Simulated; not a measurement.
# As2F2Cl2, a composed functional: a self-consistent calculation at fixed positions

Program: an electronic-structure code (development build), plane waves with its own PAW datasets. The cell is a known structure type with other elements put in, at an estimated volume. It was generated, and needn't be a real material.

## Input

Lengths are in Å, energies in eV and positions fractional. Keys for the starting density, mixing and convergence are left out.

```yaml
crystal:
  lattice:
    - [3.858695, 0.0, 0.0]
    - [0.0, 3.858695, 0.0]
    - [0.0, 0.0, 6.790822]
  atoms:
    - { symbol: As, position: [0.25, 0.25, 0.2055] }
    - { symbol: As, position: [0.75, 0.75, 0.7945] }
    - { symbol: F, position: [0.75, 0.25, 0.0] }
    - { symbol: F, position: [0.25, 0.75, 0.0] }
    - { symbol: Cl, position: [0.25, 0.25, 0.6485] }
    - { symbol: Cl, position: [0.75, 0.75, 0.3515] }
kpoints:
  mp_grid: { grid: [5, 5, 3], shift: [0.5, 0.5, 0.0] }
magnetization:
  spin_polarized: false
scf:
  occupations: { method: fermi_dirac, width: 0.0421 }
  lower_state_search: "off"
hamiltonian:
  pseudopotentials: { kind: paw }
  xc:
    exchange: { pbe: { weight: 1.0, kappa: 0.757, mu: 0.1715 } }
    correlation: pbe
basis:
  ecutwfc: 420
```

## Result

- Free energy: -13405.3422 eV per cell, -2234.2237 eV per atom (its zero depends on the PAW datasets)
- Energy extrapolated to zero smearing: -13405.3288 eV per cell
- Valence electrons: 58
- k-points at the start of the run: 12
- Spin: not polarised

Electrons near each atom are the smooth valence density's integral over a sphere (radii in Å: As 1.40, F 0.96, Cl 1.28). The spheres may overlap, only waves up to 11 Å⁻¹ are summed, and the values aren't ionic charges.

| Atom | Electrons |
|---|---|
| As 1 | 13.35 |
| As 2 | 13.35 |
| F 3 | 6.61 |
| F 4 | 6.61 |
| Cl 5 | 6.10 |
| Cl 6 | 6.10 |

Long-wave Fourier components of the smooth valence density, as its integral over the cell times exp(-iG·r), in electrons:

| h k l | d, Å | Re | Im |
|---|---|---|---|
| 0 0 1 | 6.791 | 13.5 | 0.00 |
| 0 0 2 | 3.395 | -8.87 | 0.00 |
| 0 1 1 | 3.355 | -13.8 | 0.00 |
| 0 1 -1 | 3.355 | 13.8 | 0.00 |
| 1 0 1 | 3.355 | -13.8 | 0.00 |
| 1 0 -1 | 3.355 | 13.8 | 0.00 |
| 1 1 0 | 2.728 | -14.2 | 0.00 |
| 1 -1 0 | 2.728 | 14.2 | 0.00 |
| 0 1 2 | 2.549 | -14.3 | 0.00 |
| 0 1 -2 | 2.549 | 14.3 | 0.00 |
| 1 0 2 | 2.549 | -14.3 | 0.00 |
| 1 0 -2 | 2.549 | 14.3 | 0.00 |
| 1 1 1 | 2.532 | 8.03 | 0.00 |
| 1 1 -1 | 2.532 | 8.03 | 0.00 |

This state isn't known to be the ground state.
